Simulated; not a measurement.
# Ag2Ho2S4, PBE: a self-consistent calculation at fixed positions

Program: an electronic-structure code (development build), plane waves with its own PAW datasets. The cell is a known structure type with other elements put in, at an estimated volume. It was generated, and needn't be a real material.

## Input

Lengths are in Å, energies in eV and positions fractional. Keys for the starting density, mixing and convergence are left out.

```yaml
crystal:
  lattice:
    - [0.0, 5.3337527, 0.0]
    - [5.3337527, 0.0, 0.0]
    - [2.66687684, 2.66687684, -5.87698753]
  atoms:
    - { symbol: Ag, position: [0.02, 0.02, 0.96] }
    - { symbol: Ag, position: [0.77, 0.27, 0.46] }
    - { symbol: Ho, position: [0.52, 0.52, 0.96], spin: 4.0 }
    - { symbol: Ho, position: [0.27, 0.77, 0.46], spin: 4.0 }
    - { symbol: S, position: [0.21, 0.21, 0.58] }
    - { symbol: S, position: [0.96, 0.46, 0.08] }
    - { symbol: S, position: [0.75, 0.75, 0.5] }
    - { symbol: S, position: [0.5, 0.0, 0.0] }
kpoints:
  mp_grid: { grid: [4, 4, 3], shift: [0.5, 0.5, 0.5] }
magnetization:
  spin_polarized: true
scf:
  occupations: { method: fermi_dirac }
hamiltonian:
  pseudopotentials: { kind: paw }
  xc: pbe
basis:
  ecutwfc: 420
```

## Result

- Free energy: -41436.2545 eV per cell, -5179.5318 eV per atom (its zero depends on the PAW datasets)
- Energy extrapolated to zero smearing: -41436.1613 eV per cell
- Valence electrons: 104
- k-points at the start of the run: 16
- Spin: collinear
- Total spin moment of the cell: about 7.5 μB

Electrons near each atom are the smooth valence density's integral over a sphere (radii in Å: Ag 1.40, Ho 1.40, S 1.32). The spheres may overlap, only waves up to 11 Å⁻¹ are summed, and the values aren't ionic charges. The spin moments are the program's own, from other spheres that don't overlap.

| Atom | Electrons | Spin moment, μB |
|---|---|---|
| Ag 1 | 18.15 | 0.02 |
| Ag 2 | 18.15 | 0.02 |
| Ho 3 | 18.85 | 3.63 |
| Ho 4 | 18.85 | 3.63 |
| S 5 | 5.50 | 0.02 |
| S 6 | 5.50 | 0.02 |
| S 7 | 5.44 | 0.01 |
| S 8 | 5.44 | 0.01 |

Long-wave Fourier components of the smooth valence density, as its integral over the cell times exp(-iG·r), in electrons:

| h k l | d, Å | Re | Im |
|---|---|---|---|
| 0 1 0 | 4.857 | 0.30 | 0.24 |
| 0 1 1 | 4.857 | 0.30 | -0.25 |
| 1 0 0 | 4.857 | -0.24 | 0.30 |
| 1 0 1 | 4.857 | -0.25 | -0.30 |
| 1 1 0 | 3.174 | 41.5 | -16.4 |
| 1 1 2 | 3.174 | 41.5 | 16.4 |
| 1 -1 1 | 3.174 | 41.5 | 16.4 |
| 1 -1 -1 | 3.174 | 41.5 | -16.4 |
| 0 1 2 | 3.158 | -2.35 | 3.24 |
| 0 1 -1 | 3.158 | -2.35 | -3.24 |
| 1 0 2 | 3.158 | -3.24 | -2.35 |
| 1 0 -1 | 3.158 | -3.24 | 2.35 |
| 0 0 2 | 2.938 | 53.2 | 20.5 |
| 0 2 1 | 2.667 | 56.2 | 0.00 |

This state isn't known to be the ground state. An open f shell has many self-consistent states, and a run often ends in a higher one.
